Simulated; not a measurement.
# SiBi2, PBE: a self-consistent calculation at fixed positions

Program: an electronic-structure code (development build), plane waves with its own PAW datasets. The cell is a known structure type with other elements put in, at an estimated volume. It was generated, and needn't be a real material.

## Input

Lengths are in Å, energies in eV and positions fractional. Keys for the starting density, mixing and convergence are left out.

```yaml
crystal:
  lattice:
    - [1.902354, 3.294969, 0.0]
    - [-1.902354, 3.294969, 0.0]
    - [0.0, 0.0, 6.255198]
  atoms:
    - { symbol: Si, position: [0.0, 0.0, 0.0] }
    - { symbol: Bi, position: [0.33333, 0.33334, 0.25] }
    - { symbol: Bi, position: [0.66667, 0.66666, 0.75] }
kpoints:
  mp_grid: { grid: [6, 6, 3], shift: [0.0, 0.0, 0.0] }
magnetization:
  spin_polarized: false
scf:
  occupations: { method: fermi_dirac, width: 0.0268 }
  lower_state_search: "off"
hamiltonian:
  pseudopotentials: { kind: paw }
  xc: pbe
basis:
  ecutwfc: 420
```

## Result

- Free energy: -25427.4875 eV per cell, -8475.8292 eV per atom (its zero depends on the PAW datasets)
- Energy extrapolated to zero smearing: -25427.4856 eV per cell
- Valence electrons: 34
- k-points at the start of the run: 17
- Spin: not polarised

Electrons near each atom are the smooth valence density's integral over a sphere (radii in Å: Si 1.40, Bi 1.40). The spheres may overlap, only waves up to 11 Å⁻¹ are summed, and the values aren't ionic charges.

| Atom | Electrons |
|---|---|
| Si 1 | 3.54 |
| Bi 2 | 12.89 |
| Bi 3 | 12.89 |

Long-wave Fourier components of the smooth valence density, as its integral over the cell times exp(-iG·r), in electrons:

| h k l | d, Å | Re | Im |
|---|---|---|---|
| 0 0 1 | 6.255 | 3.00 | 0.00 |
| 0 1 0 | 3.295 | -7.27 | 0.00 |
| 1 0 0 | 3.295 | -7.27 | 0.00 |
| 1 1 0 | 3.295 | -7.27 | 0.00 |
| 0 0 2 | 3.128 | -15.2 | 0.00 |
| 0 1 1 | 2.915 | -12.2 | 0.00 |
| 0 1 -1 | 2.915 | 14.2 | 0.00 |
| 1 0 1 | 2.915 | -12.2 | 0.00 |
| 1 0 -1 | 2.915 | 14.2 | 0.00 |
| 1 1 1 | 2.915 | 14.2 | 0.00 |
| 1 1 -1 | 2.915 | -12.2 | 0.00 |
| 0 1 2 | 2.268 | 5.69 | 0.00 |
| 0 1 -2 | 2.268 | 5.69 | 0.00 |
| 1 0 2 | 2.268 | 5.69 | 0.00 |

This state isn't known to be the ground state.
